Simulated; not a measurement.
# ReCu, a composed functional: a self-consistent calculation at fixed positions

Program: an electronic-structure code (development build), plane waves with its own PAW datasets. The cell is a known structure type with other elements put in, at an estimated volume. It was generated, and needn't be a real material.

## Input

Lengths are in Å, energies in eV and positions fractional. Keys for the starting density, mixing and convergence are left out.

```yaml
crystal:
  lattice:
    - [2.925135, 0.0, 0.0]
    - [0.0, 2.925135, 0.0]
    - [0.0, 0.0, 2.925135]
  atoms:
    - { symbol: Re, position: [0.0, 0.0, 0.0] }
    - { symbol: Cu, position: [0.5, 0.5, 0.5] }
kpoints:
  mp_grid: { grid: [6, 6, 6], shift: [0.5, 0.5, 0.5] }
magnetization:
  spin_polarized: false
scf:
  occupations: { method: fermi_dirac, width: 0.0104 }
  lower_state_search: "off"
hamiltonian:
  pseudopotentials: { kind: paw }
  xc: { exchange: r2scan, correlation: pbesol }
basis:
  ecutwfc: 500
```

## Result

- Free energy: -17528.1135 eV per cell, -8764.0567 eV per atom (its zero depends on the PAW datasets)
- Energy extrapolated to zero smearing: -17528.1126 eV per cell
- Valence electrons: 34
- k-points at the start of the run: 10
- Spin: not polarised

Electrons near each atom are the smooth valence density's integral over a sphere (radii in Å: Re 1.40, Cu 1.40). The spheres may overlap, only waves up to 11 Å⁻¹ are summed, and the values aren't ionic charges.

| Atom | Electrons |
|---|---|
| Re 1 | 14.01 |
| Cu 2 | 19.48 |

Long-wave Fourier components of the smooth valence density, as its integral over the cell times exp(-iG·r), in electrons:

| h k l | d, Å | Re | Im |
|---|---|---|---|
| 0 0 1 | 2.925 | -6.39 | 0.00 |
| 0 1 0 | 2.925 | -6.39 | 0.00 |
| 1 0 0 | 2.925 | -6.39 | 0.00 |
| 0 1 1 | 2.068 | 16.4 | 0.00 |
| 0 1 -1 | 2.068 | 16.4 | 0.00 |
| 1 0 1 | 2.068 | 16.4 | 0.00 |
| 1 0 -1 | 2.068 | 16.4 | 0.00 |
| 1 1 0 | 2.068 | 16.4 | 0.00 |
| 1 -1 0 | 2.068 | 16.4 | 0.00 |
| 1 1 1 | 1.689 | -6.59 | 0.00 |
| 1 1 -1 | 1.689 | -6.59 | 0.00 |
| 1 -1 1 | 1.689 | -6.59 | 0.00 |
| 1 -1 -1 | 1.689 | -6.59 | 0.00 |
| 0 0 2 | 1.463 | 10.5 | 0.00 |

This state isn't known to be the ground state.
